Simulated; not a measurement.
# CsHgAg5S2, r2SCAN: a self-consistent calculation at fixed positions

Program: an electronic-structure code (development build), plane waves with its own PAW datasets. The cell is a known structure type with other elements put in, then strained and with its atoms displaced. It was generated, and needn't be a real material.

## Input

Lengths are in Å, energies in eV and positions fractional. Keys for the starting density, mixing and convergence are left out.

```yaml
crystal:
  lattice:
    - [4.347366, -0.032076, 0.048004]
    - [-0.032076, 4.501721, 0.03359]
    - [0.125796, 0.088022, 11.247014]
  atoms:
    - { symbol: Cs, position: [0.484083, 0.500162, 0.497537] }
    - { symbol: Hg, position: [0.51138, 0.510505, 0.999501] }
    - { symbol: Ag, position: [0.005556, 0.984684, 0.998021] }
    - { symbol: Ag, position: [0.021285, 0.521666, 0.181925] }
    - { symbol: Ag, position: [0.511553, 0.986412, 0.196422] }
    - { symbol: Ag, position: [0.032172, 0.499413, 0.803221] }
    - { symbol: Ag, position: [0.505504, 0.992844, 0.784861] }
    - { symbol: S, position: [0.003412, 0.028927, 0.320469] }
    - { symbol: S, position: [0.978142, 0.985166, 0.67407] }
kpoints:
  mp_grid: { grid: [4, 4, 2], shift: [0.0, 0.5, 0.5] }
magnetization:
  spin_polarized: false
scf:
  occupations: { method: cold, width: 0.1378 }
  lower_state_search: "off"
hamiltonian:
  pseudopotentials: { kind: paw }
  xc: r2scan
basis:
  ecutwfc: 500
```

## Result

- Free energy: -59347.3503 eV per cell, -6594.1500 eV per atom (its zero depends on the PAW datasets)
- Energy extrapolated to zero smearing: -59347.3494 eV per cell
- Valence electrons: 136
- k-points at the start of the run: 16
- Spin: not polarised

Electrons near each atom are the smooth valence density's integral over a sphere (radii in Å: Cs 1.40, Hg 1.40, Ag 1.40, S 1.32). The spheres may overlap, only waves up to 11 Å⁻¹ are summed, and the values aren't ionic charges.

| Atom | Electrons |
|---|---|
| Cs 1 | 6.68 |
| Hg 2 | 18.53 |
| Ag 3 | 17.92 |
| Ag 4 | 17.96 |
| Ag 5 | 17.99 |
| Ag 6 | 17.94 |
| Ag 7 | 18.04 |
| S 8 | 5.24 |
| S 9 | 5.31 |

Long-wave Fourier components of the smooth valence density, as its integral over the cell times exp(-iG·r), in electrons:

| h k l | d, Å | Re | Im |
|---|---|---|---|
| 0 0 1 | 11.244 | 48.1 | 1.29 |
| 0 0 2 | 5.622 | -17.8 | -5.05 |
| 0 1 0 | 4.501 | 2.92 | 6.30 |
| 1 0 0 | 4.346 | 2.53 | -2.95 |
| 0 1 1 | 4.201 | -0.37 | 4.10 |
| 0 1 -1 | 4.156 | -3.37 | 3.97 |
| 1 0 1 | 4.085 | 4.81 | -0.57 |
| 1 0 -1 | 4.024 | 2.77 | -0.48 |
| 0 0 3 | 3.748 | -15.3 | -6.61 |
| 0 1 2 | 3.541 | -8.86 | -1.24 |
| 0 1 -2 | 3.487 | -14.0 | 0.78 |
| 1 0 2 | 3.476 | -2.90 | 2.92 |
| 1 0 -2 | 3.402 | -5.10 | 1.26 |
| 1 -1 0 | 3.150 | -17.0 | 4.88 |

This state isn't known to be the ground state.
